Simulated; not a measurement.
# RuNaO2, a composed functional: a self-consistent calculation at fixed positions

Program: an electronic-structure code (development build), plane waves with its own PAW datasets. The cell is strained, with displaced atoms. It was generated, and needn't be a real material.

## Input

Lengths are in Å, energies in eV and positions fractional. Keys for the starting density, mixing and convergence are left out.

```yaml
crystal:
  lattice:
    - [1.54893, 2.640533, -0.060772]
    - [-1.549701, 2.640979, -0.118691]
    - [0.105749, -1.949218, 5.73447]
  atoms:
    - { symbol: Ru, position: [0.449781, 0.540097, 0.508825], spin: 2.0 }
    - { symbol: Na, position: [0.006001, 0.057108, 0.005678] }
    - { symbol: O, position: [0.394876, 0.259065, 0.741038] }
    - { symbol: O, position: [0.732042, 0.810081, 0.297584] }
kpoints:
  mp_grid: { grid: [4, 4, 2], shift: [0, 0, 0] }
magnetization:
  spin_polarized: true
scf:
  occupations: { method: cold, width: 0.0109 }
hamiltonian:
  pseudopotentials: { kind: paw }
  xc: { exchange: pbesol, correlation: pbesol, exx: { coeff: 0.164 } }
basis:
  ecutwfc: 420
```

## Result

The hybrid ran on the mesh above. Its free energy and density were then corrected to a 7×7×3 mesh, by adding the change that a PBEsol run showed between the two meshes.

- Free energy: -8429.3235 eV per cell, -2107.3309 eV per atom (its zero depends on the PAW datasets)
- Valence electrons: 37
- k-points at the start of the run: 20
- Spin: collinear
- Total spin moment of the cell: about 1.0 μB

Electrons near each atom are the smooth valence density's integral over a sphere (radii in Å: Ru 1.40, Na 1.40, O 0.95). The spheres may overlap, only waves up to 11 Å⁻¹ are summed, and the values aren't ionic charges. The spin moments are the program's own, from other spheres that don't overlap.

| Atom | Electrons | Spin moment, μB |
|---|---|---|
| Ru 1 | 15.18 | 0.65 |
| Na 2 | 8.57 | 0.00 |
| O 3 | 5.68 | 0.07 |
| O 4 | 5.63 | 0.05 |

Long-wave Fourier components of the smooth valence density, as the integral over the cell of the density times exp(-iG·r), in electrons:

| h k l | d, Å | Re | Im |
|---|---|---|---|
| 0 0 1 | 5.662 | -7.47 | 0.73 |
| 0 0 2 | 2.831 | 7.60 | 0.50 |
| 1 0 0 | 2.639 | -5.33 | -1.31 |
| 1 1 -1 | 2.632 | 1.23 | -5.17 |
| 0 1 0 | 2.610 | -0.95 | -0.43 |
| 0 1 -1 | 2.595 | 6.10 | -2.87 |
| 1 0 -1 | 2.550 | 7.85 | 4.63 |
| 1 1 0 | 2.471 | 7.60 | 2.34 |
| 1 1 -2 | 2.310 | 17.7 | -2.67 |
| 1 0 1 | 2.260 | 18.2 | -1.87 |
| 0 1 1 | 2.195 | 17.6 | -6.28 |
| 0 1 -2 | 2.169 | 0.01 | -0.58 |
| 1 0 -2 | 2.102 | 4.59 | -3.18 |
| 1 1 1 | 2.018 | -1.83 | -1.60 |

This state isn't known to be the ground state. The atoms' spin moments are those before the correction to the finer mesh.
